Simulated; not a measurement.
# Fe4C4O12, PBE +U: a self-consistent calculation at fixed positions

Program: an electronic-structure code (development build), plane waves with its own PAW datasets. The cell matches entry 9014204 of the Crystallography Open Database, at 1.014 times its volume per atom.

## Input

Lengths are in Å, energies in eV and positions fractional. Keys for the starting density, mixing and convergence are left out.

```yaml
crystal:
  lattice:
    - [2.18886847, 1.26374758, 4.22572159]
    - [-4.37773695, 2.52749517, 8.45144318]
    - [0.0, -2.52748512, 4.22572159]
  atoms:
    - { symbol: Fe, position: [0.0, 0.0, 0.0] }
    - { symbol: Fe, position: [0.0, 0.5, 0.0] }
    - { symbol: Fe, position: [0.5, 0.25, 0.5] }
    - { symbol: Fe, position: [0.5, 0.75, 0.5] }
    - { symbol: C, position: [0.25, 0.125, 0.25] }
    - { symbol: C, position: [0.25, 0.625, 0.25] }
    - { symbol: C, position: [0.75, 0.375, 0.75] }
    - { symbol: C, position: [0.75, 0.875, 0.75] }
    - { symbol: O, position: [0.5401, 0.47995, 0.25] }
    - { symbol: O, position: [0.5401, 0.97995, 0.25] }
    - { symbol: O, position: [0.25, 0.27005, 0.9599] }
    - { symbol: O, position: [0.25, 0.77005, 0.9599] }
    - { symbol: O, position: [0.9599, 0.125, 0.5401] }
    - { symbol: O, position: [0.9599, 0.625, 0.5401] }
    - { symbol: O, position: [0.4599, 0.02005, 0.75] }
    - { symbol: O, position: [0.4599, 0.52005, 0.75] }
    - { symbol: O, position: [0.75, 0.22995, 0.0401] }
    - { symbol: O, position: [0.75, 0.72995, 0.0401] }
    - { symbol: O, position: [0.0401, 0.375, 0.4599] }
    - { symbol: O, position: [0.0401, 0.875, 0.4599] }
kpoints:
  mp_grid: { grid: [5, 3, 5], shift: [0.0, 0.0, 0.0] }
magnetization:
  spin_polarized: true
scf:
  occupations: { method: fermi_dirac }
hamiltonian:
  pseudopotentials: { kind: paw }
  xc: pbe
  hubbard:
    projectors: all-electron-ortho-atomic
    sites: [{ species: Fe, l: d, u_eff: 1.22 }]
basis:
  ecutwfc: 420
```

## Result

- Free energy: -25720.1506 eV per cell, -1286.0075 eV per atom (its zero depends on the PAW datasets)
- Energy extrapolated to zero smearing: -25720.1496 eV per cell
- Valence electrons: 152
- k-points at the start of the run: 24
- Spin: collinear, with every site's spin moment under 0.01 μB

Electrons near each atom are the smooth valence density's integral over a sphere (radii in Å: Fe 1.40, C 1.06, O 0.95). The spheres may overlap, only waves up to 11 Å⁻¹ are summed, and the values aren't ionic charges.

| Atom | Electrons |
|---|---|
| Fe 1 | 17.39 |
| Fe 2 | 17.39 |
| Fe 3 | 17.39 |
| Fe 4 | 17.39 |
| C 5 | 6.21 |
| C 6 | 6.21 |
| C 7 | 6.21 |
| C 8 | 6.21 |
| O 9 | 6.12 |
| O 10 | 6.12 |
| O 11 | 6.12 |
| O 12 | 6.12 |
| O 13 | 6.12 |
| O 14 | 6.12 |
| O 15 | 6.12 |
| O 16 | 6.12 |
| O 17 | 6.12 |
| O 18 | 6.12 |
| O 19 | 6.12 |
| O 20 | 6.12 |

Long-wave Fourier components of the smooth valence density, as its integral over the cell times exp(-iG·r), in electrons:

| h k l | d, Å | Re | Im |
|---|---|---|---|
| 1 2 0 | 3.254 | 29.6 | 0.00 |
| 0 2 1 | 3.254 | 29.6 | 0.00 |
| 1 0 1 | 3.254 | 29.6 | 0.00 |
| 1 4 1 | 2.432 | 53.8 | 0.00 |
| 2 2 1 | 2.432 | 53.8 | 0.00 |
| 1 2 2 | 2.432 | 53.8 | 0.00 |
| 1 0 -1 | 2.189 | 23.4 | 0.00 |
| 1 -2 0 | 2.189 | 23.4 | 0.00 |
| 0 2 -1 | 2.189 | 23.4 | 0.00 |
| 2 4 2 | 2.113 | -8.42 | 0.00 |
| 0 4 1 | 1.944 | 28.3 | 0.00 |
| 1 4 0 | 1.944 | -28.3 | 0.00 |
| 0 2 2 | 1.944 | -28.3 | 0.00 |
| 2 2 0 | 1.944 | 28.3 | 0.00 |

This state isn't known to be the ground state.
